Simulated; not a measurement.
# C2BSnBr9, a composed functional: a self-consistent calculation at fixed positions

Program: an electronic-structure code (development build), plane waves with its own PAW datasets. The system is an isolated atom, molecule or cluster in a periodic box.

## Input

Lengths are in Å, energies in eV and positions fractional. Keys for the starting density, mixing and convergence are left out.

```yaml
crystal:
  lattice:
    - [12.801066, 0.0, 0.0]
    - [0.0, 12.62311, 0.0]
    - [0.0, 0.0, 12.981851]
  atoms:
    - { symbol: C, position: [0.369163984, 0.378178382, 0.391794654] }
    - { symbol: B, position: [0.488098756, 0.410727593, 0.407477136] }
    - { symbol: Sn, position: [0.51509536, 0.557915037, 0.503619134] }
    - { symbol: C, position: [0.460107174, 0.558381382, 0.644866618] }
    - { symbol: Br, position: [0.275572485, 0.483440748, 0.366228546] }
    - { symbol: Br, position: [0.363021233, 0.279457403, 0.27173486] }
    - { symbol: Br, position: [0.314883482, 0.289259233, 0.514011177] }
    - { symbol: Br, position: [0.603737712, 0.308020768, 0.401381123] }
    - { symbol: Br, position: [0.44058986, 0.720542597, 0.400140826] }
    - { symbol: Br, position: [0.724427515, 0.581182443, 0.509248962] }
    - { symbol: Br, position: [0.305711081, 0.566115101, 0.652217569] }
    - { symbol: Br, position: [0.503078151, 0.419526123, 0.708957161] }
    - { symbol: Br, position: [0.514467993, 0.671435482, 0.72826514] }
kpoints:
  mp_grid: { grid: [1, 1, 1], shift: [0.0, 0.0, 0.0] }
magnetization:
  spin_polarized: false
scf:
  occupations: { method: gaussian, width: 0.189 }
  lower_state_search: "off"
hamiltonian:
  pseudopotentials: { kind: paw }
  xc: { exchange: { b88: 0.84, pbe: 0.16 }, correlation: pbe }
basis:
  ecutwfc: 420
```

## Result

- Free energy: -31836.6083 eV per cell, -2448.9699 eV per atom (its zero depends on the PAW datasets)
- Energy extrapolated to zero smearing: -31836.6083 eV per cell
- Valence electrons: 88
- k-points at the start of the run: 1
- Spin: not polarised

Electrons near each atom are the smooth valence density's integral over a sphere (radii in Å: C 1.06, B 1.15, Sn 1.40, Br 1.40). The spheres may overlap, only waves up to 11 Å⁻¹ are summed, and the values aren't ionic charges.

| Atom | Electrons |
|---|---|
| C 1 | 4.00 |
| B 2 | 2.96 |
| Sn 3 | 12.46 |
| C 4 | 3.91 |
| Br 5 | 6.31 |
| Br 6 | 6.12 |
| Br 7 | 6.05 |
| Br 8 | 6.11 |
| Br 9 | 6.01 |
| Br 10 | 5.99 |
| Br 11 | 6.12 |
| Br 12 | 6.10 |
| Br 13 | 6.18 |

Long-wave Fourier components of the smooth valence density, as its integral over the cell times exp(-iG·r), in electrons:

| h k l | d, Å | Re | Im |
|---|---|---|---|
| 0 0 1 | 12.982 | -57.2 | -0.59 |
| 1 0 0 | 12.801 | -58.7 | -17.7 |
| 0 1 0 | 12.623 | -55.2 | -2.66 |
| 1 0 1 | 9.115 | 31.3 | 4.78 |
| 1 0 -1 | 9.115 | 42.0 | 11.1 |
| 0 1 1 | 9.050 | 23.3 | -5.51 |
| 0 1 -1 | 9.050 | 51.7 | 6.11 |
| 1 1 0 | 8.988 | 27.6 | 7.70 |
| 1 -1 0 | 8.988 | 44.4 | 10.0 |
| 1 1 1 | 7.390 | -7.91 | 9.41 |
| 1 1 -1 | 7.390 | -29.2 | -12.6 |
| 1 -1 1 | 7.390 | -36.4 | -1.79 |
| 1 -1 -1 | 7.390 | -21.8 | -8.06 |
| 0 0 2 | 6.491 | 9.46 | 8.46 |

This state isn't known to be the ground state.
